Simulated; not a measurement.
# Na4I4, a composed functional: a self-consistent calculation at fixed positions

Program: an electronic-structure code (development build), plane waves with its own PAW datasets. The cell is strained, with displaced atoms. It was generated, and needn't be a real material.

## Input

Lengths are in Å, energies in eV and positions fractional. Keys for the starting density, mixing and convergence are left out.

```yaml
crystal:
  lattice:
    - [6.958195, -0.010332, -0.124531]
    - [-0.010279, 7.384131, -0.244787]
    - [-0.129135, -0.253262, 7.603706]
  atoms:
    - { symbol: Na, position: [0.239172, 0.23042, 0.245027] }
    - { symbol: Na, position: [0.7841, 0.749923, 0.252036] }
    - { symbol: Na, position: [0.235501, 0.790451, 0.767872] }
    - { symbol: Na, position: [0.758877, 0.244321, 0.784472] }
    - { symbol: I, position: [0.492056, 0.453567, 0.989385] }
    - { symbol: I, position: [0.467442, 0.042052, 0.491244] }
    - { symbol: I, position: [0.973631, 0.53143, 0.481409] }
    - { symbol: I, position: [0.996965, 0.988737, 0.047774] }
kpoints:
  mp_grid: { grid: [2, 2, 1], shift: [0, 0, 0] }
magnetization:
  spin_polarized: false
scf:
  occupations: { method: fermi_dirac }
hamiltonian:
  pseudopotentials: { kind: paw }
  xc:
    exchange: hjs_pbesol
    correlation: pbesol
    exx: { coeff: 0.307, omega: 0.221 }
basis:
  ecutwfc: 420
```

## Result

The hybrid ran on the mesh above. Its free energy and density were then corrected to a 3×3×3 mesh, by adding the change that a PBEsol run showed between the two meshes.

- Free energy: -35788.1797 eV per cell, -4473.5225 eV per atom (its zero depends on the PAW datasets)
- Valence electrons: 104
- k-points at the start of the run: 4
- Spin: not polarised

Electrons near each atom are the smooth valence density's integral over a sphere (radii in Å: Na 1.40, I 1.40). The spheres may overlap, only waves up to 11 Å⁻¹ are summed, and the values aren't ionic charges.

| Atom | Electrons |
|---|---|
| Na 1 | 8.27 |
| Na 2 | 8.25 |
| Na 3 | 8.13 |
| Na 4 | 8.18 |
| I 5 | 15.14 |
| I 6 | 15.15 |
| I 7 | 15.15 |
| I 8 | 15.19 |

Long-wave Fourier components of the smooth valence density, as its integral over the cell times exp(-iG·r), in electrons:

| h k l | d, Å | Re | Im |
|---|---|---|---|
| 0 0 1 | 7.588 | 2.15 | -6.58 |
| 0 1 0 | 7.372 | 3.66 | -4.62 |
| 1 0 0 | 6.955 | 3.53 | -1.22 |
| 0 1 -1 | 5.472 | -0.46 | -0.39 |
| 1 0 -1 | 5.219 | -0.63 | 7.68 |
| 0 1 1 | 5.120 | 1.27 | -6.32 |
| 1 -1 0 | 5.071 | 2.34 | -19.5 |
| 1 1 0 | 5.047 | -0.64 | 6.06 |
| 1 0 1 | 5.040 | -0.26 | -6.44 |
| 1 1 -1 | 4.347 | 51.6 | -24.2 |
| 1 -1 1 | 4.256 | 45.3 | -23.1 |
| 1 -1 -1 | 4.177 | 46.8 | 36.0 |
| 1 1 1 | 4.071 | 53.0 | 31.8 |
| 0 0 2 | 3.794 | 17.9 | 3.27 |

This state isn't known to be the ground state.
